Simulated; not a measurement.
# KF6RhRb2, r2SCAN: a self-consistent calculation at fixed positions

Program: an electronic-structure code (development build), plane waves with its own PAW datasets. The cell is strained, with displaced atoms. It was generated, and needn't be a real material.

## Input

Lengths are in Å, energies in eV and positions fractional. Keys for the starting density, mixing and convergence are left out.

```yaml
crystal:
  lattice:
    - [0.07426, 4.59514, 4.764771]
    - [4.522339, 0.302061, 4.53697]
    - [4.588037, 4.433037, 0.236364]
  atoms:
    - { symbol: K, position: [0.545086, 0.499049, 0.501602] }
    - { symbol: F, position: [0.78067, 0.195535, 0.211177] }
    - { symbol: F, position: [0.249061, 0.807521, 0.192992] }
    - { symbol: F, position: [0.251569, 0.799645, 0.753072] }
    - { symbol: F, position: [0.790483, 0.210963, 0.772715] }
    - { symbol: F, position: [0.240789, 0.221843, 0.836051] }
    - { symbol: F, position: [0.757894, 0.763423, 0.280729] }
    - { symbol: Rh, position: [0.98819, 0.023512, 0.986219] }
    - { symbol: Rb, position: [0.252445, 0.262403, 0.27705] }
    - { symbol: Rb, position: [0.768634, 0.728128, 0.743713] }
kpoints:
  mp_grid: { grid: [4, 4, 4], shift: [0.5, 0.5, 0.0] }
magnetization:
  spin_polarized: false
scf:
  occupations: { method: fermi_dirac, width: 0.0876 }
  lower_state_search: "off"
hamiltonian:
  pseudopotentials: { kind: paw }
  xc: r2scan
basis:
  ecutwfc: 500
```

## Result

- Free energy: -19378.8876 eV per cell, -1937.8888 eV per atom (its zero depends on the PAW datasets)
- Energy extrapolated to zero smearing: -19378.8873 eV per cell
- Valence electrons: 86
- k-points at the start of the run: 32
- Spin: not polarised

Electrons near each atom are the smooth valence density's integral over a sphere (radii in Å: K 1.40, F 0.96, Rh 1.40, Rb 1.40). The spheres may overlap, only waves up to 11 Å⁻¹ are summed, and the values aren't ionic charges.

| Atom | Electrons |
|---|---|
| K 1 | 8.03 |
| F 2 | 6.82 |
| F 3 | 6.71 |
| F 4 | 6.72 |
| F 5 | 6.84 |
| F 6 | 6.67 |
| F 7 | 6.71 |
| Rh 8 | 16.78 |
| Rb 9 | 7.45 |
| Rb 10 | 7.45 |

Long-wave Fourier components of the smooth valence density, as its integral over the cell times exp(-iG·r), in electrons:

| h k l | d, Å | Re | Im |
|---|---|---|---|
| 1 1 1 | 5.397 | 15.4 | 1.98 |
| 1 0 0 | 5.277 | 11.5 | 2.50 |
| 0 0 1 | 5.024 | 12.5 | 1.08 |
| 0 1 0 | 4.924 | 15.1 | -2.06 |
| 0 1 1 | 4.516 | 21.7 | -5.29 |
| 1 1 0 | 4.514 | 19.8 | -6.38 |
| 1 0 1 | 4.344 | 20.2 | -2.40 |
| 2 1 1 | 3.307 | 14.1 | 1.44 |
| 1 0 -1 | 3.194 | 14.9 | -5.88 |
| 1 2 1 | 3.192 | 16.1 | -2.35 |
| 1 1 2 | 3.181 | 12.6 | -10.8 |
| 1 -1 0 | 3.083 | 14.7 | 1.44 |
| 0 1 -1 | 2.979 | 15.2 | -5.29 |
| 2 2 1 | 2.804 | 7.35 | 2.60 |

This state isn't known to be the ground state.
